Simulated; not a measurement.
# TmAs, r2SCANh: a self-consistent calculation at fixed positions

Program: an electronic-structure code (development build), plane waves with its own PAW datasets. The cell matches entry 9008750 of the Crystallography Open Database, at 0.996 times its volume per atom.

## Input

Lengths are in Å, energies in eV and positions fractional. Keys for the starting density, mixing and convergence are left out.

```yaml
crystal:
  lattice:
    - [0.0, 2.851418, 2.851418]
    - [2.851418, 0.0, 2.851418]
    - [2.851418, 2.851418, 0.0]
  atoms:
    - { symbol: Tm, position: [0.0, 0.0, 0.0] }
    - { symbol: As, position: [0.5, 0.5, 0.5] }
kpoints:
  mp_grid: { grid: [3, 3, 3], shift: [0, 0, 0] }
magnetization:
  spin_polarized: false
scf:
  occupations: { method: fermi_dirac }
hamiltonian:
  pseudopotentials: { kind: paw }
  xc: r2scanh
basis:
  ecutwfc: 500
```

## Result

The hybrid ran on the mesh above. Its free energy and density were then corrected to a 6×6×6 mesh, by adding the change that an r2SCAN run showed between the two meshes.

- Free energy: -17786.2577 eV per cell, -8893.1288 eV per atom (its zero depends on the PAW datasets)
- Valence electrons: 38
- Spin: not polarised

Electrons near each atom are the smooth valence density's integral over a sphere (radii in Å: Tm 1.40, As 1.40). The spheres may overlap, only waves up to 11 Å⁻¹ are summed, and the values aren't ionic charges.

| Atom | Electrons |
|---|---|
| Tm 1 | 20.75 |
| As 2 | 14.23 |

Long-wave Fourier components of the smooth valence density, as its integral over the cell times exp(-iG·r), in electrons:

| h k l | d, Å | Re | Im |
|---|---|---|---|
| 1 1 1 | 3.292 | 5.71 | 0.00 |
| 0 0 1 | 3.292 | 5.71 | 0.00 |
| 0 1 0 | 3.292 | 5.71 | 0.00 |
| 1 0 0 | 3.292 | 5.69 | 0.00 |
| 0 1 1 | 2.851 | 25.0 | 0.00 |
| 1 0 1 | 2.851 | 25.0 | 0.00 |
| 1 1 0 | 2.851 | 25.0 | 0.00 |
| 1 1 2 | 2.016 | 18.8 | 0.00 |
| 1 -1 0 | 2.016 | 18.8 | 0.00 |
| 0 1 -1 | 2.016 | 18.8 | 0.00 |
| 1 0 -1 | 2.016 | 18.8 | 0.00 |
| 1 2 1 | 2.016 | 18.8 | 0.00 |
| 2 1 1 | 2.016 | 18.8 | 0.00 |
| 0 2 1 | 1.720 | 3.85 | 0.00 |

A later search on this cell and these settings reached a state 56 meV per atom lower, so the state above isn't the ground state.
